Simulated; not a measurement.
# In2Sb4S8Br2, a composed functional: a self-consistent calculation at fixed positions

Program: an electronic-structure code (development build), plane waves with its own PAW datasets. The cell is strained, with displaced atoms. It was generated, and needn't be a real material.

## Input

Lengths are in Å, energies in eV and positions fractional. Keys for the starting density, mixing and convergence are left out.

```yaml
crystal:
  lattice:
    - [-0.008944, 3.81999, -0.009624]
    - [10.007332, -1.933328, 0.032122]
    - [-4.407086, 1.945549, -9.989495]
  atoms:
    - { symbol: In, position: [0.297061, 0.114814, 0.430308] }
    - { symbol: In, position: [0.696042, 0.909936, 0.570082] }
    - { symbol: Sb, position: [0.039783, 0.316872, 0.227109] }
    - { symbol: Sb, position: [0.941555, 0.682944, 0.781224] }
    - { symbol: Sb, position: [0.697461, 0.31118, 0.913516] }
    - { symbol: Sb, position: [0.340184, 0.671396, 0.074058] }
    - { symbol: S, position: [0.209352, 0.075047, 0.662169] }
    - { symbol: S, position: [0.75968, 0.91379, 0.348042] }
    - { symbol: S, position: [0.305497, 0.504639, 0.874634] }
    - { symbol: S, position: [0.669788, 0.483775, 0.124589] }
    - { symbol: S, position: [0.082109, 0.16284, 0.973274] }
    - { symbol: S, position: [0.907282, 0.816305, 0.014091] }
    - { symbol: S, position: [0.495213, 0.156539, 0.230116] }
    - { symbol: S, position: [0.516868, 0.875402, 0.786815] }
    - { symbol: Br, position: [0.884182, 0.303584, 0.506628] }
    - { symbol: Br, position: [0.098445, 0.67314, 0.473221] }
kpoints:
  mp_grid: { grid: [5, 2, 2], shift: [0.0, 0.5, 0.0] }
magnetization:
  spin_polarized: false
scf:
  occupations: { method: fermi_dirac, width: 0.046 }
  lower_state_search: "off"
hamiltonian:
  pseudopotentials: { kind: paw }
  xc: { exchange: rpbe, correlation: lda }
basis:
  ecutwfc: 420
```

## Result

- Free energy: -50567.8382 eV per cell, -3160.4899 eV per atom (its zero depends on the PAW datasets)
- Energy extrapolated to zero smearing: -50567.8382 eV per cell
- Valence electrons: 148
- k-points at the start of the run: 10
- Spin: not polarised

Electrons near each atom are the smooth valence density's integral over a sphere (radii in Å: In 1.40, Sb 1.40, S 1.32, Br 1.40). The spheres may overlap, only waves up to 11 Å⁻¹ are summed, and the values aren't ionic charges.

| Atom | Electrons |
|---|---|
| In 1 | 11.55 |
| In 2 | 11.57 |
| Sb 3 | 13.02 |
| Sb 4 | 13.00 |
| Sb 5 | 13.13 |
| Sb 6 | 13.26 |
| S 7 | 5.48 |
| S 8 | 5.41 |
| S 9 | 5.65 |
| S 10 | 5.54 |
| S 11 | 5.33 |
| S 12 | 5.47 |
| S 13 | 5.54 |
| S 14 | 5.31 |
| Br 15 | 6.27 |
| Br 16 | 6.15 |

Long-wave Fourier components of the smooth valence density, as its integral over the cell times exp(-iG·r), in electrons:

| h k l | d, Å | Re | Im |
|---|---|---|---|
| 0 0 1 | 9.973 | 9.18 | 0.59 |
| 0 1 0 | 9.142 | 1.75 | -2.83 |
| 0 1 -1 | 8.732 | -10.4 | -0.20 |
| 0 1 1 | 5.686 | -46.6 | 4.32 |
| 0 1 -2 | 5.394 | -7.83 | 1.61 |
| 0 2 -1 | 4.993 | -14.9 | -2.92 |
| 0 0 2 | 4.986 | 10.0 | 5.21 |
| 0 2 0 | 4.571 | -24.2 | -2.87 |
| 0 2 -2 | 4.366 | -1.00 | 1.93 |
| 0 1 2 | 3.780 | 18.0 | 1.22 |
| 1 -1 1 | 3.737 | 9.06 | 0.21 |
| 1 0 0 | 3.727 | 8.59 | 2.72 |
| 0 2 1 | 3.634 | -14.2 | 1.47 |
| 0 1 -3 | 3.634 | -18.8 | 0.02 |

This state isn't known to be the ground state.
